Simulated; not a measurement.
# Ag5Ba2LaS6, a composed functional: a self-consistent calculation at fixed positions

Program: an electronic-structure code (development build), plane waves with its own PAW datasets. The cell is a slab in vacuum. It was generated, and needn't be a real material.

## Input

Lengths are in Å, energies in eV and positions fractional. Keys for the starting density, mixing and convergence are left out.

```yaml
crystal:
  lattice:
    - [7.364587, 0.0, 0.0]
    - [-0.956613, -11.27058, 0.0]
    - [0.0, 0.0, 20.71549354]
  atoms:
    - { symbol: Ag, position: [0.910759, 0.751705, 0.4533943] }
    - { symbol: Ag, position: [0.986159, 0.257457, 0.46683634] }
    - { symbol: Ag, position: [0.948819, 0.003442, 0.45245376] }
    - { symbol: Ba, position: [0.489643, 0.292963, 0.4103209] }
    - { symbol: Ba, position: [0.406501, 0.703104, 0.50952594] }
    - { symbol: La, position: [0.851247, 0.501292, 0.5599681] }
    - { symbol: S, position: [0.666537, 0.90209, 0.42874474] }
    - { symbol: S, position: [0.244229, 0.102867, 0.48972847] }
    - { symbol: S, position: [0.699505, 0.556461, 0.43109076] }
    - { symbol: S, position: [0.192764, 0.446738, 0.48248939] }
    - { symbol: Ag, position: [0.139539, 0.974136, 0.5896791] }
    - { symbol: Ag, position: [0.588061, 0.038162, 0.52811512] }
    - { symbol: S, position: [0.013922, 0.739755, 0.57590028] }
    - { symbol: S, position: [0.705431, 0.256672, 0.54140167] }
kpoints:
  mp_grid: { grid: [3, 2, 1], shift: [0.0, 0.5, 0.0] }
magnetization:
  spin_polarized: false
scf:
  occupations: { method: fermi_dirac, width: 0.0452 }
  lower_state_search: "off"
hamiltonian:
  pseudopotentials: { kind: paw }
  xc: { exchange: { rpbe: 0.72, rpw86: 0.28 }, correlation: pbe }
efield:
  axis: 3
  dipole_correction: true
basis:
  ecutwfc: 420
```

## Result

- Free energy: -61723.7924 eV per cell, -4408.8423 eV per atom (its zero depends on the PAW datasets)
- Energy extrapolated to zero smearing: -61723.7924 eV per cell
- Valence electrons: 162
- k-points at the start of the run: 3
- Spin: not polarised

Electrons near each atom are the smooth valence density's integral over a sphere (radii in Å: Ag 1.40, Ba 1.40, La 1.40, S 1.32). The spheres may overlap, only waves up to 11 Å⁻¹ are summed, and the values aren't ionic charges.

| Atom | Electrons |
|---|---|
| Ag 1 | 17.96 |
| Ag 2 | 17.98 |
| Ag 3 | 18.10 |
| Ba 4 | 7.30 |
| Ba 5 | 7.31 |
| La 6 | 8.11 |
| S 7 | 5.27 |
| S 8 | 5.24 |
| S 9 | 5.22 |
| S 10 | 5.23 |
| Ag 11 | 17.83 |
| Ag 12 | 17.91 |
| S 13 | 5.23 |
| S 14 | 5.27 |

Long-wave Fourier components of the smooth valence density, as its integral over the cell times exp(-iG·r), in electrons:

| h k l | d, Å | Re | Im |
|---|---|---|---|
| 0 0 1 | 20.715 | -150 | -4.07 |
| 0 1 0 | 11.271 | 36.6 | -1.67 |
| 0 0 2 | 10.358 | 119 | 8.61 |
| 0 1 1 | 9.900 | -37.2 | 7.63 |
| 0 1 -1 | 9.900 | -30.2 | -3.18 |
| 0 1 2 | 7.626 | 31.0 | -12.0 |
| 0 1 -2 | 7.626 | 20.9 | 4.51 |
| 1 0 0 | 7.338 | 38.0 | 18.5 |
| 1 0 1 | 6.917 | -25.3 | -18.2 |
| 1 0 -1 | 6.917 | -45.0 | -18.0 |
| 0 0 3 | 6.905 | -77.2 | -13.8 |
| 1 -1 0 | 6.402 | 12.1 | -12.2 |
| 1 -1 1 | 6.117 | 0.23 | -3.76 |
| 1 -1 -1 | 6.117 | -19.7 | 19.5 |

This state isn't known to be the ground state.
